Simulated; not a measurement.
# Se4Mo2, r2SCAN +U: a self-consistent calculation at fixed positions

Program: an electronic-structure code (development build), plane waves with its own PAW datasets. The cell matches entry 1528933 of the Crystallography Open Database, at 0.987 times its volume per atom.

## Input

Lengths are in Å, energies in eV and positions fractional. Keys for the starting density, mixing and convergence are left out.

```yaml
crystal:
  lattice:
    - [3.277241, 0.0, 0.0]
    - [-3.27724, 5.676356, 0.0]
    - [-1.63862, 0.946059, 6.43502]
  atoms:
    - { symbol: Se, position: [0.7497, 0.12515, 0.249] }
    - { symbol: Se, position: [0.7497, 0.62515, 0.249] }
    - { symbol: Mo, position: [0.3333, 0.33335, 0.0] }
    - { symbol: Mo, position: [0.3333, 0.83335, 0.0] }
    - { symbol: Se, position: [0.5833, 0.20835, 0.75] }
    - { symbol: Se, position: [0.5833, 0.70835, 0.75] }
kpoints:
  mp_grid: { grid: [6, 3, 3], shift: [0.0, 0.0, 0.5] }
magnetization:
  spin_polarized: true
scf:
  occupations: { method: fermi_dirac }
hamiltonian:
  pseudopotentials: { kind: paw }
  xc: r2scan
  hubbard:
    projectors: all-electron-ortho-atomic
    sites:
      - { species: Mo, l: d, u_eff: 1.77 }
      - { species: Se, l: p, u_eff: 0.0 }
    v: [{ species: [Mo, Se], l: [d, p], v: 1.6, r_cut: 2.975 }]
basis:
  ecutwfc: 500
```

## Result

- Free energy: -31852.4442 eV per cell, -5308.7407 eV per atom (its zero depends on the PAW datasets)
- Energy extrapolated to zero smearing: -31852.4440 eV per cell
- Valence electrons: 92
- k-points at the start of the run: 28
- Spin: collinear, with every site's spin moment under 0.01 μB

Electrons near each atom are the smooth valence density's integral over a sphere (radii in Å: Se 1.40, Mo 1.40). The spheres may overlap, only waves up to 11 Å⁻¹ are summed, and the values aren't ionic charges.

| Atom | Electrons |
|---|---|
| Se 1 | 15.31 |
| Se 2 | 15.31 |
| Mo 3 | 12.97 |
| Mo 4 | 12.97 |
| Se 5 | 15.30 |
| Se 6 | 15.30 |

Long-wave Fourier components of the smooth valence density, as its integral over the cell times exp(-iG·r), in electrons:

| h k l | d, Å | Re | Im |
|---|---|---|---|
| 0 0 1 | 6.435 | 24.3 | 0.00 |
| 0 0 2 | 3.217 | -28.9 | -0.28 |
| 0 2 0 | 2.808 | -25.3 | -18.8 |
| 1 0 0 | 2.808 | -25.3 | 18.8 |
| 1 -2 -1 | 2.808 | -25.3 | -18.8 |
| 0 2 1 | 2.723 | -17.1 | -5.75 |
| 1 0 -1 | 2.723 | -17.1 | 5.75 |
| 1 -2 0 | 2.723 | -17.1 | -5.73 |
| 0 2 -1 | 2.446 | 3.45 | 26.5 |
| 1 0 1 | 2.446 | 3.45 | -26.5 |
| 1 -2 -2 | 2.446 | 3.43 | 26.5 |
| 0 2 2 | 2.287 | 9.77 | 35.9 |
| 1 0 -2 | 2.287 | 9.77 | -35.9 |
| 1 -2 1 | 2.287 | 9.77 | 35.9 |

This state isn't known to be the ground state.
